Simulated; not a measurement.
# HO, r2SCAN: a self-consistent calculation at fixed positions

Program: an electronic-structure code (development build), plane waves with its own PAW datasets. The system is an isolated atom, molecule or cluster in a periodic box.

## Input

Lengths are in Å, energies in eV and positions fractional. Keys for the starting density, mixing and convergence are left out.

```yaml
crystal:
  lattice:
    - [8.644513, 0.0, 0.0]
    - [0.0, 8.644513, 0.0]
    - [0.0, 0.0, 8.644513]
  atoms:
    - { symbol: H, position: [0.5, 0.5, 0.441975256], spin: 2.0 }
    - { symbol: O, position: [0.5, 0.5, 0.558024744] }
kpoints:
  mp_grid: { grid: [1, 1, 1], shift: [0.0, 0.0, 0.0] }
magnetization:
  spin_polarized: true
scf:
  occupations: { method: gaussian, width: 0.17 }
hamiltonian:
  pseudopotentials: { kind: paw }
  xc: r2scan
basis:
  ecutwfc: 500
total_charge: -1
```

## Result

- Free energy: -585.1493 eV per cell, -292.5746 eV per atom (its zero depends on the PAW datasets)
- Energy extrapolated to zero smearing: -585.1493 eV per cell
- Valence electrons: 8
- k-points at the start of the run: 1 (the crystal's symmetry wasn't imposed)
- Spin: collinear, with every site's spin moment under 0.01 μB

Electrons near each atom are the smooth valence density's integral over a sphere (radii in Å: H 0.66, O 0.95). The spheres may overlap, only waves up to 11 Å⁻¹ are summed, and the values aren't ionic charges.

| Atom | Electrons |
|---|---|
| H 1 | 0.99 |
| O 2 | 5.68 |

Long-wave Fourier components of the smooth valence density, as its integral over the cell times exp(-iG·r), in electrons:

| h k l | d, Å | Re | Im |
|---|---|---|---|
| 0 0 1 | 8.645 | -7.04 | 2.12 |
| 0 1 0 | 8.645 | -7.44 | 0.00 |
| 1 0 0 | 8.645 | -7.44 | 0.00 |
| 0 1 1 | 6.113 | 6.59 | -1.98 |
| 0 1 -1 | 6.113 | 6.59 | 1.98 |
| 1 0 1 | 6.113 | 6.59 | -1.98 |
| 1 0 -1 | 6.113 | 6.59 | 1.98 |
| 1 1 0 | 6.113 | 6.98 | 0.00 |
| 1 -1 0 | 6.113 | 6.98 | 0.00 |
| 1 1 1 | 4.991 | -6.19 | 1.87 |
| 1 1 -1 | 4.991 | -6.19 | -1.87 |
| 1 -1 1 | 4.991 | -6.19 | 1.87 |
| 1 -1 -1 | 4.991 | -6.19 | -1.87 |
| 0 0 2 | 4.322 | 4.79 | -3.37 |

This state isn't known to be the ground state.
